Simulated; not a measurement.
# Ca2W2Tl8, a composed functional: a self-consistent calculation at fixed positions

Program: an electronic-structure code (development build), plane waves with its own PAW datasets. The cell is a known structure type with other elements put in, at an estimated volume. It was generated, and needn't be a real material.

## Input

Lengths are in Å, energies in eV and positions fractional. Keys for the starting density, mixing and convergence are left out.

```yaml
crystal:
  lattice:
    - [0.0, 6.73352912, 0.0]
    - [6.73352912, 0.0, 0.0]
    - [3.36676407, 3.36676407, -7.30369974]
  atoms:
    - { symbol: Ca, position: [0.875, 0.625, 0.75] }
    - { symbol: Ca, position: [0.125, 0.375, 0.25] }
    - { symbol: W, position: [0.375, 0.125, 0.75] }
    - { symbol: W, position: [0.625, 0.875, 0.25] }
    - { symbol: Tl, position: [0.2197, 0.3647, 0.5682] }
    - { symbol: Tl, position: [0.8647, 0.2121, 0.0682] }
    - { symbol: Tl, position: [0.7121, 0.0671, 0.5682] }
    - { symbol: Tl, position: [0.5671, 0.7197, 0.0682] }
    - { symbol: Tl, position: [0.7803, 0.6353, 0.4318] }
    - { symbol: Tl, position: [0.1353, 0.7879, 0.9318] }
    - { symbol: Tl, position: [0.2879, 0.9329, 0.4318] }
    - { symbol: Tl, position: [0.4329, 0.2803, 0.9318] }
kpoints:
  mp_grid: { grid: [3, 3, 3], shift: [0.0, 0.0, 0.0] }
magnetization:
  spin_polarized: false
scf:
  occupations: { method: fermi_dirac }
  lower_state_search: "off"
hamiltonian:
  pseudopotentials: { kind: paw }
  xc:
    exchange: { pbe: { weight: 1.0, kappa: 1.069, mu: 0.1662 } }
    correlation: { pbe: { weight: 1.0, beta: 0.0753 } }
basis:
  ecutwfc: 420
```

## Result

- Free energy: -115023.1057 eV per cell, -9585.2588 eV per atom (its zero depends on the PAW datasets)
- Energy extrapolated to zero smearing: -115022.9716 eV per cell
- Valence electrons: 152
- k-points at the start of the run: 6
- Spin: not polarised

Electrons near each atom are the smooth valence density's integral over a sphere (radii in Å: Ca 1.40, W 1.40, Tl 1.40). The spheres may overlap, only waves up to 11 Å⁻¹ are summed, and the values aren't ionic charges.

| Atom | Electrons |
|---|---|
| Ca 1 | 8.51 |
| Ca 2 | 8.51 |
| W 3 | 13.16 |
| W 4 | 13.16 |
| Tl 5 | 11.54 |
| Tl 6 | 11.54 |
| Tl 7 | 11.54 |
| Tl 8 | 11.54 |
| Tl 9 | 11.54 |
| Tl 10 | 11.54 |
| Tl 11 | 11.54 |
| Tl 12 | 11.54 |

Long-wave Fourier components of the smooth valence density, as its integral over the cell times exp(-iG·r), in electrons:

| h k l | d, Å | Re | Im |
|---|---|---|---|
| 0 1 0 | 6.115 | 11.6 | 0.00 |
| 0 1 1 | 6.115 | 11.6 | 0.00 |
| 1 0 0 | 6.115 | -11.6 | 0.00 |
| 1 0 1 | 6.115 | 11.6 | 0.00 |
| 1 1 2 | 3.989 | 33.2 | 0.00 |
| 1 -1 1 | 3.989 | 33.2 | 0.00 |
| 1 -1 -1 | 3.989 | -33.2 | 0.00 |
| 1 1 0 | 3.989 | -33.2 | 0.00 |
| 0 1 2 | 3.946 | -15.9 | 0.00 |
| 1 0 2 | 3.946 | 15.9 | 0.00 |
| 0 1 -1 | 3.946 | -15.9 | 0.00 |
| 1 0 -1 | 3.946 | -15.9 | 0.00 |
| 0 0 2 | 3.652 | 12.7 | 0.00 |
| 0 2 1 | 3.367 | -11.0 | 0.00 |

This state isn't known to be the ground state.
